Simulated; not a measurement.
# Pt4Ce4Ge4, a composed functional: a self-consistent calculation at fixed positions

Program: an electronic-structure code (development build), plane waves with its own PAW datasets. The cell is a known structure type with other elements put in, at an estimated volume. It was generated, and needn't be a real material.

## Input

Lengths are in Å, energies in eV and positions fractional. Keys for the starting density, mixing and convergence are left out.

```yaml
crystal:
  lattice:
    - [6.50716522, 0.0, 0.0]
    - [0.0, 6.50716522, 0.0]
    - [0.0, 0.0, 6.50716522]
  atoms:
    - { symbol: Pt, position: [0.41819, 0.41819, 0.41819] }
    - { symbol: Pt, position: [0.08181, 0.58181, 0.91819] }
    - { symbol: Pt, position: [0.91819, 0.08181, 0.58181] }
    - { symbol: Pt, position: [0.58181, 0.91819, 0.08181] }
    - { symbol: Ce, position: [0.13207, 0.13207, 0.13207] }
    - { symbol: Ce, position: [0.36793, 0.86793, 0.63207] }
    - { symbol: Ce, position: [0.63207, 0.36793, 0.86793] }
    - { symbol: Ce, position: [0.86793, 0.63207, 0.36793] }
    - { symbol: Ge, position: [0.83351, 0.83351, 0.83351] }
    - { symbol: Ge, position: [0.66649, 0.16649, 0.33351] }
    - { symbol: Ge, position: [0.33351, 0.66649, 0.16649] }
    - { symbol: Ge, position: [0.16649, 0.33351, 0.66649] }
kpoints:
  mp_grid: { grid: [3, 3, 3], shift: [0.5, 0.5, 0.5] }
magnetization:
  spin_polarized: false
scf:
  occupations: { method: fermi_dirac }
  lower_state_search: "off"
hamiltonian:
  pseudopotentials: { kind: paw }
  xc: { exchange: { b88: 0.37, pbe: 0.63 }, correlation: pbe }
basis:
  ecutwfc: 420
```

## Result

- Free energy: -93696.5072 eV per cell, -7808.0423 eV per atom (its zero depends on the PAW datasets)
- Energy extrapolated to zero smearing: -93695.9264 eV per cell
- Valence electrons: 176
- k-points at the start of the run: 4
- Spin: not polarised

Electrons near each atom are the smooth valence density's integral over a sphere (radii in Å: Pt 1.40, Ce 1.40, Ge 1.40). The spheres may overlap, only waves up to 11 Å⁻¹ are summed, and the values aren't ionic charges.

| Atom | Electrons |
|---|---|
| Pt 1 | 17.20 |
| Pt 2 | 17.20 |
| Pt 3 | 17.20 |
| Pt 4 | 17.20 |
| Ce 5 | 9.27 |
| Ce 6 | 9.27 |
| Ce 7 | 9.27 |
| Ce 8 | 9.27 |
| Ge 9 | 13.41 |
| Ge 10 | 13.41 |
| Ge 11 | 13.41 |
| Ge 12 | 13.41 |

Long-wave Fourier components of the smooth valence density, as its integral over the cell times exp(-iG·r), in electrons:

| h k l | d, Å | Re | Im |
|---|---|---|---|
| 0 1 1 | 4.601 | 0.00 | 29.7 |
| 0 1 -1 | 4.601 | 0.00 | 29.7 |
| 1 0 1 | 4.601 | 0.00 | 29.7 |
| 1 0 -1 | 4.601 | 0.00 | -29.7 |
| 1 1 0 | 4.601 | 0.00 | 29.7 |
| 1 -1 0 | 4.601 | 0.00 | 29.7 |
| 1 1 1 | 3.757 | -21.1 | -12.0 |
| 1 1 -1 | 3.757 | -21.1 | 12.0 |
| 1 -1 1 | 3.757 | -21.1 | 12.0 |
| 1 -1 -1 | 3.757 | -21.1 | -12.0 |
| 0 0 2 | 3.254 | 2.10 | 0.00 |
| 0 2 0 | 3.254 | 2.10 | 0.00 |
| 2 0 0 | 3.254 | 2.10 | 0.00 |
| 0 1 2 | 2.910 | 0.00 | -26.5 |

This state isn't known to be the ground state.
